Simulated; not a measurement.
# Ti4C4O12, PBE +U: a self-consistent calculation at fixed positions

Program: an electronic-structure code (development build), plane waves with its own PAW datasets. The cell is a known structure type with other elements put in, at an estimated volume. It was generated, and needn't be a real material.

## Input

Lengths are in Å, energies in eV and positions fractional. Keys for the starting density, mixing and convergence are left out.

```yaml
crystal:
  lattice:
    - [3.70392535, -5.92186682, -3.85991734]
    - [5.73144152, 0.0, 0.0]
    - [5.73144152, -2.5159365, 3.85991734]
  atoms:
    - { symbol: Ti, position: [0.0, 0.0, 0.0] }
    - { symbol: Ti, position: [0.5, 0.5, 0.5] }
    - { symbol: Ti, position: [0.0, 0.0, 0.5] }
    - { symbol: Ti, position: [0.5, 0.5, 0.0] }
    - { symbol: C, position: [0.25, 0.25, 0.5] }
    - { symbol: C, position: [0.75, 0.75, 0.0] }
    - { symbol: C, position: [0.25, 0.25, 0.0] }
    - { symbol: C, position: [0.75, 0.75, 0.5] }
    - { symbol: O, position: [0.0, 0.5, 0.25] }
    - { symbol: O, position: [0.5, 0.0, 0.75] }
    - { symbol: O, position: [0.25, 0.75, 0.0] }
    - { symbol: O, position: [0.75, 0.25, 0.5] }
    - { symbol: O, position: [0.0, 0.0, 0.75] }
    - { symbol: O, position: [0.5, 0.5, 0.25] }
    - { symbol: O, position: [0.0, 0.5, 0.75] }
    - { symbol: O, position: [0.5, 0.0, 0.25] }
    - { symbol: O, position: [0.25, 0.75, 0.5] }
    - { symbol: O, position: [0.75, 0.25, 0.0] }
    - { symbol: O, position: [0.0, 0.0, 0.25] }
    - { symbol: O, position: [0.5, 0.5, 0.75] }
kpoints:
  mp_grid: { grid: [3, 5, 4], shift: [0.0, 0.5, 0.0] }
magnetization:
  spin_polarized: true
scf:
  occupations: { method: fermi_dirac }
hamiltonian:
  pseudopotentials: { kind: paw }
  xc: pbe
  hubbard:
    projectors: all-electron-ortho-atomic
    sites: [{ species: Ti, l: d, u_eff: 4.05 }]
basis:
  ecutwfc: 420
```

## Result

- Free energy: -17766.3281 eV per cell, -888.3164 eV per atom (its zero depends on the PAW datasets)
- Energy extrapolated to zero smearing: -17766.1553 eV per cell
- Valence electrons: 136
- k-points at the start of the run: 31
- Spin: collinear
- Total spin moment of the cell: about 0.2 μB

Electrons near each atom are the smooth valence density's integral over a sphere (radii in Å: Ti 1.40, C 1.06, O 0.95). The spheres may overlap, only waves up to 11 Å⁻¹ are summed, and the values aren't ionic charges. The spin moments are the program's own, from other spheres that don't overlap.

| Atom | Electrons | Spin moment, μB |
|---|---|---|
| Ti 1 | 13.21 | 0.05 |
| Ti 2 | 13.21 | 0.05 |
| Ti 3 | 13.21 | 0.05 |
| Ti 4 | 13.21 | 0.05 |
| C 5 | 2.89 | 0.56 |
| C 6 | 2.89 | 0.56 |
| C 7 | 2.89 | 0.56 |
| C 8 | 2.89 | 0.56 |
| O 9 | 5.73 | -0.23 |
| O 10 | 5.73 | -0.23 |
| O 11 | 5.73 | -0.22 |
| O 12 | 5.73 | -0.22 |
| O 13 | 5.73 | -0.23 |
| O 14 | 5.73 | -0.23 |
| O 15 | 5.73 | -0.23 |
| O 16 | 5.73 | -0.23 |
| O 17 | 5.73 | -0.22 |
| O 18 | 5.73 | -0.22 |
| O 19 | 5.73 | -0.23 |
| O 20 | 5.73 | -0.23 |

Long-wave Fourier components of the smooth valence density, as its integral over the cell times exp(-iG·r), in electrons:

| h k l | d, Å | Re | Im |
|---|---|---|---|
| 1 1 2 | 3.534 | 41.7 | 0.00 |
| 1 1 0 | 3.534 | 41.7 | 0.00 |
| 2 0 0 | 3.534 | 41.7 | 0.00 |
| 1 -1 -2 | 2.755 | 17.0 | 0.00 |
| 1 -1 0 | 2.755 | 17.0 | 0.00 |
| 2 2 2 | 2.755 | 17.0 | 0.00 |
| 0 2 2 | 2.538 | -28.8 | 0.00 |
| 0 0 2 | 2.304 | 14.1 | 0.00 |
| 3 1 2 | 2.304 | 14.1 | 0.00 |
| 3 1 0 | 2.304 | 14.1 | 0.00 |
| 2 0 -2 | 1.930 | -20.2 | 0.00 |
| 2 0 2 | 1.930 | -20.2 | 0.00 |
| 4 2 2 | 1.930 | -20.2 | 0.00 |

This state isn't known to be the ground state.
